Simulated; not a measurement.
# BLa, PBE0: a self-consistent calculation at fixed positions

Program: an electronic-structure code (development build), plane waves with its own PAW datasets. The cell is a crystal's, with a point defect. It was generated, and needn't be a real material.

## Input

Lengths are in Å, energies in eV and positions fractional. Keys for the starting density, mixing and convergence are left out.

```yaml
crystal:
  lattice:
    - [3.419243, 0.011265, -0.073358]
    - [0.011265, 3.481099, -0.055345]
    - [-0.073358, -0.055345, 3.38967]
  atoms:
    - { symbol: B, position: [0.525901, 0.407287, 0.530459] }
    - { symbol: La, position: [0.983285, 0.902389, 0.097291] }
kpoints:
  mp_grid: { grid: [4, 3, 4], shift: [0, 0, 0] }
magnetization:
  spin_polarized: false
scf:
  occupations: { method: fermi_dirac }
hamiltonian:
  pseudopotentials: { kind: paw }
  xc: pbe0
basis:
  ecutwfc: 420
```

## Result

The hybrid ran on the mesh above. Its free energy and density were then corrected to a 5×5×5 mesh, by adding the change that a PBE run showed between the two meshes.

- Free energy: -6408.4431 eV per cell, -3204.2215 eV per atom (its zero depends on the PAW datasets)
- Valence electrons: 14
- k-points at the start of the run: 26
- Spin: not polarised

Electrons near each atom are the smooth valence density's integral over a sphere (radii in Å: B 1.15, La 1.40). The spheres may overlap, only waves up to 11 Å⁻¹ are summed, and the values aren't ionic charges.

| Atom | Electrons |
|---|---|
| B 1 | 2.36 |
| La 2 | 8.28 |

Long-wave Fourier components of the smooth valence density, as its integral over the cell times exp(-iG·r), in electrons:

| h k l | d, Å | Re | Im |
|---|---|---|---|
| 0 1 0 | 3.480 | 2.66 | 1.94 |
| 1 0 0 | 3.417 | 3.19 | 0.81 |
| 0 0 1 | 3.386 | 2.31 | -2.48 |
| 0 1 -1 | 2.466 | 1.51 | 3.04 |
| 1 0 -1 | 2.458 | 2.82 | 1.68 |
| 1 1 0 | 2.445 | 2.67 | 2.01 |
| 1 -1 0 | 2.431 | 2.79 | -1.79 |
| 0 1 1 | 2.389 | 3.11 | 0.31 |
| 1 0 1 | 2.355 | 2.70 | -1.36 |
| 1 1 -1 | 2.034 | 0.05 | 1.37 |
| 1 -1 -1 | 1.983 | 1.19 | 0.35 |
| 1 -1 1 | 1.967 | 0.43 | -1.03 |
| 1 1 1 | 1.934 | 1.05 | 0.08 |
| 0 2 0 | 1.740 | 0.31 | 0.83 |

This state isn't known to be the ground state.
